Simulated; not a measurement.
# Yb4K2Tl2, PBE +U: a self-consistent calculation at fixed positions

Program: an electronic-structure code (development build), plane waves with its own PAW datasets. The cell is a known structure type with other elements put in, at an estimated volume. It was generated, and needn't be a real material.

## Input

Lengths are in Å, energies in eV and positions fractional. Keys for the starting density, mixing and convergence are left out.

```yaml
crystal:
  lattice:
    - [-4.14785837, 4.14785837, 3.53033419]
    - [4.14785837, -4.14785837, 3.53033419]
    - [4.14785837, 4.14785837, -3.53033419]
  atoms:
    - { symbol: Yb, position: [0.6731, 0.1731, 0.8462] }
    - { symbol: Yb, position: [0.1731, 0.3269, 0.5] }
    - { symbol: Yb, position: [0.3269, 0.8269, 0.1538] }
    - { symbol: Yb, position: [0.8269, 0.6731, 0.5] }
    - { symbol: K, position: [0.25, 0.25, 0.0] }
    - { symbol: K, position: [0.75, 0.75, 0.0] }
    - { symbol: Tl, position: [0.75, 0.25, 0.5] }
    - { symbol: Tl, position: [0.25, 0.75, 0.5] }
kpoints:
  mp_grid: { grid: [4, 4, 3], shift: [0.5, 0.5, 0.0] }
magnetization:
  spin_polarized: true
scf:
  occupations: { method: fermi_dirac }
hamiltonian:
  pseudopotentials: { kind: paw }
  xc: pbe
  hubbard:
    projectors: all-electron-ortho-atomic
    sites: [{ species: Yb, l: f, u_eff: 3.17 }]
basis:
  ecutwfc: 420
```

## Result

- Free energy: -81137.7465 eV per cell, -10142.2183 eV per atom (its zero depends on the PAW datasets)
- Energy extrapolated to zero smearing: -81137.6603 eV per cell
- Valence electrons: 140
- k-points at the start of the run: 16
- Spin: collinear, with every site's spin moment under 0.01 μB

Electrons near each atom are the smooth valence density's integral over a sphere (radii in Å: Yb 1.40, K 1.40, Tl 1.40). The spheres may overlap, only waves up to 11 Å⁻¹ are summed, and the values aren't ionic charges.

| Atom | Electrons |
|---|---|
| Yb 1 | 22.22 |
| Yb 2 | 22.22 |
| Yb 3 | 22.22 |
| Yb 4 | 22.22 |
| K 5 | 7.93 |
| K 6 | 7.93 |
| Tl 7 | 11.68 |
| Tl 8 | 11.68 |

Long-wave Fourier components of the smooth valence density, as its integral over the cell times exp(-iG·r), in electrons:

| h k l | d, Å | Re | Im |
|---|---|---|---|
| 1 -1 0 | 5.866 | -25.5 | 0.00 |
| 0 0 1 | 5.866 | -25.5 | 0.00 |
| 1 -1 -1 | 4.148 | -12.7 | 0.00 |
| 1 -1 1 | 4.148 | -12.7 | 0.00 |
| 1 1 -1 | 3.530 | 44.0 | 0.00 |
| 2 -1 -1 | 3.284 | -50.4 | 0.00 |
| 0 1 1 | 3.284 | 50.4 | 0.00 |
| 0 1 -2 | 3.284 | -50.4 | 0.00 |
| 1 0 1 | 3.284 | -50.4 | 0.00 |
| 1 0 -2 | 3.284 | 50.4 | 0.00 |
| 1 -2 0 | 3.284 | -50.4 | 0.00 |
| 1 -2 1 | 3.284 | 50.4 | 0.00 |
| 2 -1 0 | 3.284 | 50.4 | 0.00 |
| 0 2 -1 | 3.025 | -10.6 | 0.00 |

This state isn't known to be the ground state.
